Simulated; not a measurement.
# Br6Ti2Hg2, r2SCAN: a self-consistent calculation at fixed positions

Program: an electronic-structure code (development build), plane waves with its own PAW datasets. The cell is a known structure type with other elements put in, then strained and with its atoms displaced. It was generated, and needn't be a real material.

## Input

Lengths are in Å, energies in eV and positions fractional. Keys for the starting density, mixing and convergence are left out.

```yaml
crystal:
  lattice:
    - [3.603724, 6.240306, 0.009767]
    - [-3.65513, 6.269985, -0.051597]
    - [0.050952, -0.020053, 6.280338]
  atoms:
    - { symbol: Br, position: [0.164312, 0.162115, 0.254766] }
    - { symbol: Br, position: [0.836447, 0.321693, 0.754747] }
    - { symbol: Br, position: [0.673074, 0.159159, 0.265045] }
    - { symbol: Br, position: [0.843131, 0.827967, 0.747761] }
    - { symbol: Br, position: [0.167769, 0.669772, 0.257326] }
    - { symbol: Br, position: [0.328031, 0.831132, 0.747757] }
    - { symbol: Ti, position: [0.010302, 0.993467, 0.997205] }
    - { symbol: Ti, position: [0.999951, 0.005457, 0.50412] }
    - { symbol: Hg, position: [0.333192, 0.338731, 0.752799] }
    - { symbol: Hg, position: [0.672923, 0.664834, 0.242772] }
kpoints:
  mp_grid: { grid: [3, 3, 3], shift: [0.5, 0.0, 0.0] }
magnetization:
  spin_polarized: false
scf:
  occupations: { method: fermi_dirac }
  lower_state_search: "off"
hamiltonian:
  pseudopotentials: { kind: paw }
  xc: r2scan
basis:
  ecutwfc: 500
```

## Result

- Free energy: -49432.1443 eV per cell, -4943.2144 eV per atom (its zero depends on the PAW datasets)
- Energy extrapolated to zero smearing: -49432.0715 eV per cell
- Valence electrons: 106
- k-points at the start of the run: 14
- Spin: not polarised

Electrons near each atom are the smooth valence density's integral over a sphere (radii in Å: Br 1.40, Ti 1.40, Hg 1.40). The spheres may overlap, only waves up to 11 Å⁻¹ are summed, and the values aren't ionic charges.

| Atom | Electrons |
|---|---|
| Br 1 | 6.14 |
| Br 2 | 6.14 |
| Br 3 | 6.12 |
| Br 4 | 6.12 |
| Br 5 | 6.12 |
| Br 6 | 6.15 |
| Ti 7 | 10.74 |
| Ti 8 | 10.82 |
| Hg 9 | 18.52 |
| Hg 10 | 18.52 |

Long-wave Fourier components of the smooth valence density, as its integral over the cell times exp(-iG·r), in electrons:

| h k l | d, Å | Re | Im |
|---|---|---|---|
| 0 1 0 | 6.300 | 8.44 | 0.50 |
| 0 0 1 | 6.280 | 0.15 | 0.47 |
| 1 0 0 | 6.256 | 9.92 | -0.52 |
| 1 1 0 | 6.255 | 9.53 | 0.18 |
| 0 1 -1 | 4.487 | -20.5 | 1.29 |
| 1 0 1 | 4.457 | 19.9 | -0.04 |
| 1 1 -1 | 4.446 | 19.4 | -2.32 |
| 1 1 1 | 4.417 | -20.8 | 0.64 |
| 0 1 1 | 4.409 | 18.7 | 0.98 |
| 1 0 -1 | 4.408 | -20.7 | -0.29 |
| 1 -1 0 | 3.629 | 37.5 | -0.67 |
| 1 2 0 | 3.628 | 37.5 | -1.78 |
| 2 1 0 | 3.603 | 37.4 | -2.49 |
| 1 -1 1 | 3.165 | 0.19 | -0.75 |

This state isn't known to be the ground state.
